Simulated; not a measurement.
# Ir2CGa2Ce, PBE: a self-consistent calculation at fixed positions

Program: an electronic-structure code (development build), plane waves with its own PAW datasets. The cell is a known structure type with other elements put in, then strained and with its atoms displaced. It was generated, and needn't be a real material.

## Input

Lengths are in Å, energies in eV and positions fractional. Keys for the starting density, mixing and convergence are left out.

```yaml
crystal:
  lattice:
    - [-0.075897, 4.175173, -0.051204]
    - [4.187593, -0.075897, 0.014718]
    - [2.036046, 2.118529, -5.800788]
  atoms:
    - { symbol: Ir, position: [0.746513, 0.259455, 0.489873] }
    - { symbol: Ir, position: [0.29356, 0.815973, 0.483474] }
    - { symbol: C, position: [0.003242, 0.047635, 0.001462] }
    - { symbol: Ga, position: [0.15127, 0.223236, 0.655482] }
    - { symbol: Ga, position: [0.824384, 0.78435, 0.317201] }
    - { symbol: Ce, position: [0.500563, 0.47279, 0.020641] }
kpoints:
  mp_grid: { grid: [5, 5, 3], shift: [0.0, 0.0, 0.0] }
magnetization:
  spin_polarized: false
scf:
  occupations: { method: fermi_dirac }
  lower_state_search: "off"
hamiltonian:
  pseudopotentials: { kind: paw }
  xc: pbe
basis:
  ecutwfc: 420
```

## Result

- Free energy: -38260.8715 eV per cell, -6376.8119 eV per atom (its zero depends on the PAW datasets)
- Energy extrapolated to zero smearing: -38260.7698 eV per cell
- Valence electrons: 76
- k-points at the start of the run: 38
- Spin: not polarised

Electrons near each atom are the smooth valence density's integral over a sphere (radii in Å: Ir 1.40, C 1.06, Ga 1.40, Ce 1.40). The spheres may overlap, only waves up to 11 Å⁻¹ are summed, and the values aren't ionic charges.

| Atom | Electrons |
|---|---|
| Ir 1 | 16.49 |
| Ir 2 | 16.42 |
| C 3 | 3.66 |
| Ga 4 | 13.27 |
| Ga 5 | 13.74 |
| Ce 6 | 9.16 |

Long-wave Fourier components of the smooth valence density, as its integral over the cell times exp(-iG·r), in electrons:

| h k l | d, Å | Re | Im |
|---|---|---|---|
| 0 0 1 | 5.781 | -28.0 | -4.62 |
| 1 0 1 | 3.955 | 9.80 | 2.31 |
| 0 1 0 | 3.943 | 4.59 | -3.19 |
| 0 1 1 | 3.928 | 8.30 | 0.34 |
| 1 0 0 | 3.895 | 3.53 | 1.22 |
| 1 -1 0 | 3.010 | 3.84 | -0.68 |
| 1 1 1 | 2.903 | 5.45 | 6.94 |
| 0 0 2 | 2.891 | 16.1 | 0.46 |
| 1 0 2 | 2.865 | -21.0 | -3.43 |
| 0 1 -1 | 2.844 | -21.9 | 1.08 |
| 0 1 2 | 2.826 | -15.7 | -2.96 |
| 1 0 -1 | 2.798 | -16.2 | -1.04 |
| 1 -1 1 | 2.694 | 10.3 | 0.51 |
| 1 -1 -1 | 2.646 | 20.2 | 0.87 |

This state isn't known to be the ground state.
